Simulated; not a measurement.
# Na4O6Re2, r2SCAN: a self-consistent calculation at fixed positions

Program: an electronic-structure code (development build), plane waves with its own PAW datasets. The cell is a known structure type with other elements put in, at an estimated volume. It was generated, and needn't be a real material.

## Input

Lengths are in Å, energies in eV and positions fractional. Keys for the starting density, mixing and convergence are left out.

```yaml
crystal:
  lattice:
    - [0.0, 6.075278, 0.0]
    - [5.29293, -3.037639, 0.0]
    - [0.0, 0.0, -4.800485]
  atoms:
    - { symbol: Na, position: [0.50742, 0.3352, 0.0] }
    - { symbol: Na, position: [0.49258, 0.6648, 0.5] }
    - { symbol: Na, position: [0.17222, 0.6648, 0.0] }
    - { symbol: Na, position: [0.82778, 0.3352, 0.5] }
    - { symbol: O, position: [0.10277, 0.0, 0.10387] }
    - { symbol: O, position: [0.89723, 0.0, 0.60387] }
    - { symbol: O, position: [0.4304, 0.27192, 0.52397] }
    - { symbol: O, position: [0.5696, 0.72808, 0.02397] }
    - { symbol: O, position: [0.15848, 0.72808, 0.52397] }
    - { symbol: O, position: [0.84152, 0.27192, 0.02397] }
    - { symbol: Re, position: [0.16296, 0.0, 0.46359] }
    - { symbol: Re, position: [0.83704, 0.0, 0.96359] }
kpoints:
  mp_grid: { grid: [4, 4, 4], shift: [0.0, 0.5, 0.0] }
magnetization:
  spin_polarized: false
scf:
  occupations: { method: fermi_dirac, width: 0.0917 }
  lower_state_search: "off"
hamiltonian:
  pseudopotentials: { kind: paw }
  xc: r2scan
basis:
  ecutwfc: 500
```

## Result

- Free energy: -31122.7659 eV per cell, -2593.5638 eV per atom (its zero depends on the PAW datasets)
- Energy extrapolated to zero smearing: -31122.7087 eV per cell
- Valence electrons: 102
- k-points at the start of the run: 18
- Spin: not polarised

Electrons near each atom are the smooth valence density's integral over a sphere (radii in Å: Na 1.40, O 0.95, Re 1.40). The spheres may overlap, only waves up to 11 Å⁻¹ are summed, and the values aren't ionic charges.

| Atom | Electrons |
|---|---|
| Na 1 | 8.52 |
| Na 2 | 8.52 |
| Na 3 | 8.52 |
| Na 4 | 8.52 |
| O 5 | 6.12 |
| O 6 | 6.12 |
| O 7 | 5.97 |
| O 8 | 5.97 |
| O 9 | 5.97 |
| O 10 | 5.97 |
| Re 11 | 16.40 |
| Re 12 | 16.40 |

Long-wave Fourier components of the smooth valence density, as its integral over the cell times exp(-iG·r), in electrons:

| h k l | d, Å | Re | Im |
|---|---|---|---|
| 0 1 0 | 5.293 | 15.9 | 0.00 |
| 1 0 0 | 5.269 | 8.80 | 0.00 |
| 1 -1 0 | 5.269 | 8.80 | 0.00 |
| 1 0 1 | 3.549 | -5.39 | 11.5 |
| 1 0 -1 | 3.549 | 5.39 | 11.5 |
| 1 -1 1 | 3.549 | -5.39 | 11.5 |
| 1 -1 -1 | 3.549 | 5.39 | 11.5 |
| 1 1 0 | 3.051 | 34.8 | 0.00 |
| 1 -2 0 | 3.051 | 34.8 | 0.00 |
| 2 -1 0 | 3.038 | -32.4 | 0.00 |
| 0 2 0 | 2.647 | -5.34 | 0.00 |
| 2 0 0 | 2.635 | 3.25 | 0.00 |
| 2 -2 0 | 2.635 | 3.25 | 0.00 |
| 1 1 1 | 2.575 | -7.67 | 15.7 |

This state isn't known to be the ground state.
